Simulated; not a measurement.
# Sn3PrB2, PBE: a self-consistent calculation at fixed positions

Program: an electronic-structure code (development build), plane waves with its own PAW datasets. The cell is a known structure type with other elements put in, then strained and with its atoms displaced. It was generated, and needn't be a real material.

## Input

Lengths are in Å, energies in eV and positions fractional. Keys for the starting density, mixing and convergence are left out.

```yaml
crystal:
  lattice:
    - [3.094838, 5.382784, -0.010436]
    - [-3.082442, 5.375627, -0.000842]
    - [-0.005402, -0.003667, 3.502984]
  atoms:
    - { symbol: Sn, position: [0.509087, 0.496496, 0.495899] }
    - { symbol: Sn, position: [0.494022, 0.005359, 0.556252] }
    - { symbol: Sn, position: [0.00664, 0.496448, 0.475397] }
    - { symbol: Pr, position: [0.023689, 0.978892, 0.998731] }
    - { symbol: B, position: [0.34338, 0.340472, 0.008295] }
    - { symbol: B, position: [0.671149, 0.656282, 0.941685] }
kpoints:
  mp_grid: { grid: [4, 4, 5], shift: [0.5, 0.0, 0.0] }
magnetization:
  spin_polarized: false
scf:
  occupations: { method: fermi_dirac }
  lower_state_search: "off"
hamiltonian:
  pseudopotentials: { kind: paw }
  xc: pbe
basis:
  ecutwfc: 420
```

## Result

- Free energy: -25314.8557 eV per cell, -4219.1426 eV per atom (its zero depends on the PAW datasets)
- Energy extrapolated to zero smearing: -25314.6009 eV per cell
- Valence electrons: 61
- k-points at the start of the run: 40
- Spin: not polarised

Electrons near each atom are the smooth valence density's integral over a sphere (radii in Å: Sn 1.40, Pr 1.40, B 1.15). The spheres may overlap, only waves up to 11 Å⁻¹ are summed, and the values aren't ionic charges.

| Atom | Electrons |
|---|---|
| Sn 1 | 12.41 |
| Sn 2 | 12.39 |
| Sn 3 | 12.36 |
| Pr 4 | 10.43 |
| B 5 | 2.62 |
| B 6 | 2.65 |

Long-wave Fourier components of the smooth valence density, as its integral over the cell times exp(-iG·r), in electrons:

| h k l | d, Å | Re | Im |
|---|---|---|---|
| 1 1 0 | 5.379 | -3.93 | -0.31 |
| 1 0 0 | 5.362 | -4.39 | -1.60 |
| 0 1 0 | 5.352 | -4.54 | 0.38 |
| 0 0 1 | 3.503 | -16.9 | 2.11 |
| 2 1 0 | 3.104 | 0.34 | 0.41 |
| 1 2 0 | 3.098 | 0.31 | 0.99 |
| 1 -1 0 | 3.089 | 0.13 | -2.54 |
| 1 1 -1 | 2.938 | 11.1 | 2.10 |
| 1 0 -1 | 2.938 | 11.9 | 3.29 |
| 0 1 1 | 2.933 | 11.8 | 5.24 |
| 1 1 1 | 2.933 | 12.1 | -1.70 |
| 0 1 -1 | 2.929 | 12.6 | -2.78 |
| 1 0 1 | 2.928 | 11.1 | -4.58 |
| 2 2 0 | 2.690 | 25.4 | -0.80 |

This state isn't known to be the ground state.
